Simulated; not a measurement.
# Pt4Y4Ge8, r2SCAN: a self-consistent calculation at fixed positions

Program: an electronic-structure code (development build), plane waves with its own PAW datasets. The cell is a known structure type with other elements put in, at an estimated volume. It was generated, and needn't be a real material.

## Input

Lengths are in Å, energies in eV and positions fractional. Keys for the starting density, mixing and convergence are left out.

```yaml
crystal:
  lattice:
    - [0.0, 0.0, 8.797177]
    - [4.339683, 0.0, 0.0]
    - [2.169842, 8.226407, -4.398589]
  atoms:
    - { symbol: Pt, position: [0.4006, 0.3534, 0.2932] }
    - { symbol: Pt, position: [0.1074, 0.6466, 0.7068] }
    - { symbol: Pt, position: [0.5994, 0.6466, 0.7068] }
    - { symbol: Pt, position: [0.8926, 0.3534, 0.2932] }
    - { symbol: "Y", position: [0.6866, 0.8134, 0.3732] }
    - { symbol: "Y", position: [0.3134, 0.1866, 0.6268] }
    - { symbol: Ge, position: [0.5848, 0.4152, 0.1696] }
    - { symbol: Ge, position: [0.4152, 0.5848, 0.8304] }
    - { symbol: Ge, position: [0.0753, 0.4247, 0.1506] }
    - { symbol: Ge, position: [0.9247, 0.5753, 0.8494] }
    - { symbol: "Y", position: [0.2595, 0.0, 0.0] }
    - { symbol: "Y", position: [0.7405, 0.0, 0.0] }
    - { symbol: Ge, position: [0.6324, 0.2091, 0.5818] }
    - { symbol: Ge, position: [0.0506, 0.7909, 0.4182] }
    - { symbol: Ge, position: [0.3676, 0.7909, 0.4182] }
    - { symbol: Ge, position: [0.9494, 0.2091, 0.5818] }
kpoints:
  mp_grid: { grid: [3, 4, 3], shift: [0.0, 0.5, 0.0] }
magnetization:
  spin_polarized: false
scf:
  occupations: { method: fermi_dirac }
  lower_state_search: "off"
hamiltonian:
  pseudopotentials: { kind: paw }
  xc: r2scan
basis:
  ecutwfc: 500
```

## Result

- Free energy: -100022.6522 eV per cell, -6251.4158 eV per atom (its zero depends on the PAW datasets)
- Energy extrapolated to zero smearing: -100022.5655 eV per cell
- Valence electrons: 228
- k-points at the start of the run: 12
- Spin: not polarised

Electrons near each atom are the smooth valence density's integral over a sphere (radii in Å: Pt 1.40, Y 1.40, Ge 1.40). The spheres may overlap, only waves up to 11 Å⁻¹ are summed, and the values aren't ionic charges.

| Atom | Electrons |
|---|---|
| Pt 1 | 17.35 |
| Pt 2 | 17.35 |
| Pt 3 | 17.35 |
| Pt 4 | 17.35 |
| Y 5 | 9.01 |
| Y 6 | 9.01 |
| Ge 7 | 13.39 |
| Ge 8 | 13.39 |
| Ge 9 | 12.99 |
| Ge 10 | 12.99 |
| Y 11 | 8.65 |
| Y 12 | 8.65 |
| Ge 13 | 13.12 |
| Ge 14 | 13.12 |
| Ge 15 | 13.12 |
| Ge 16 | 13.12 |

Long-wave Fourier components of the smooth valence density, as its integral over the cell times exp(-iG·r), in electrons:

| h k l | d, Å | Re | Im |
|---|---|---|---|
| 0 0 1 | 8.226 | -29.8 | 0.00 |
| 1 0 0 | 7.758 | -1.66 | 0.00 |
| 1 0 -1 | 7.758 | -1.66 | 0.00 |
| 1 0 1 | 4.654 | 1.24 | 0.00 |
| 1 0 -2 | 4.654 | 1.24 | 0.00 |
| 2 0 -1 | 4.399 | -28.7 | 0.00 |
| 0 1 0 | 4.196 | -41.9 | 0.00 |
| 0 1 1 | 4.196 | -41.9 | 0.00 |
| 0 0 2 | 4.113 | -29.1 | 0.00 |
| 1 -1 -1 | 3.892 | 11.0 | 0.00 |
| 1 1 0 | 3.892 | 11.0 | 0.00 |
| 2 0 0 | 3.879 | 30.6 | 0.00 |
| 2 0 -2 | 3.879 | 30.6 | 0.00 |
| 1 -1 0 | 3.518 | -14.5 | 0.00 |

This state isn't known to be the ground state.
